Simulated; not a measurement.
# Cs2Au2Te2, a composed functional: a self-consistent calculation at fixed positions

Program: an electronic-structure code (development build), plane waves with its own PAW datasets. The cell is a known structure type with other elements put in, at an estimated volume, with no exact symmetry. It was generated, and needn't be a real material.

## Input

Lengths are in Å, energies in eV and positions fractional. Keys for the starting density, mixing and convergence are left out.

```yaml
crystal:
  lattice:
    - [6.17820252, -0.00124343, 0.01990888]
    - [-0.00106566, 5.26198158, 0.00442042]
    - [0.02298899, 0.00595149, 7.08870667]
  atoms:
    - { symbol: Cs, position: [0.252305, 0.488789, 0.740687] }
    - { symbol: Cs, position: [0.739153, 0.505317, 0.304703] }
    - { symbol: Au, position: [0.996227, 0.999427, 0.99833] }
    - { symbol: Au, position: [0.516275, 0.975695, 0.977499] }
    - { symbol: Te, position: [0.267253, 0.014324, 0.311033] }
    - { symbol: Te, position: [0.786353, 0.984424, 0.718523] }
kpoints:
  mp_grid: { grid: [3, 4, 3], shift: [0.0, 0.0, 0.5] }
magnetization:
  spin_polarized: false
scf:
  occupations: { method: fermi_dirac }
  lower_state_search: "off"
hamiltonian:
  pseudopotentials: { kind: paw }
  xc: { exchange: { pbe: 0.17, rpbe: 0.83 }, correlation: pbesol }
basis:
  ecutwfc: 420
```

## Result

- Free energy: -51730.6189 eV per cell, -8621.7698 eV per atom (its zero depends on the PAW datasets)
- Energy extrapolated to zero smearing: -51730.6187 eV per cell
- Valence electrons: 88
- k-points at the start of the run: 19
- Spin: not polarised

Electrons near each atom are the smooth valence density's integral over a sphere (radii in Å: Cs 1.40, Au 1.40, Te 1.40). The spheres may overlap, only waves up to 11 Å⁻¹ are summed, and the values aren't ionic charges.

| Atom | Electrons |
|---|---|
| Cs 1 | 6.71 |
| Cs 2 | 6.70 |
| Au 3 | 17.99 |
| Au 4 | 17.92 |
| Te 5 | 14.12 |
| Te 6 | 14.40 |

Long-wave Fourier components of the smooth valence density, as the integral over the cell of the density times exp(-iG·r), in electrons:

| h k l | d, Å | Re | Im |
|---|---|---|---|
| 0 0 1 | 7.089 | 23.4 | 3.74 |
| 1 0 0 | 6.178 | 1.17 | 1.76 |
| 0 1 0 | 5.262 | 46.3 | 2.39 |
| 1 0 1 | 4.672 | -13.0 | 5.04 |
| 1 0 -1 | 4.643 | 13.6 | 0.36 |
| 0 1 1 | 4.229 | 22.4 | 4.96 |
| 0 1 -1 | 4.222 | 26.3 | -0.15 |
| 1 -1 0 | 4.007 | 4.81 | 3.29 |
| 1 1 0 | 4.005 | -0.88 | -0.21 |
| 0 0 2 | 3.544 | 1.28 | 9.50 |
| 1 1 1 | 3.495 | -26.8 | 3.83 |
| 1 -1 1 | 3.492 | -27.8 | 8.45 |
| 1 -1 -1 | 3.484 | 27.4 | 4.85 |
| 1 1 -1 | 3.479 | 27.9 | 1.37 |

This state isn't known to be the ground state.
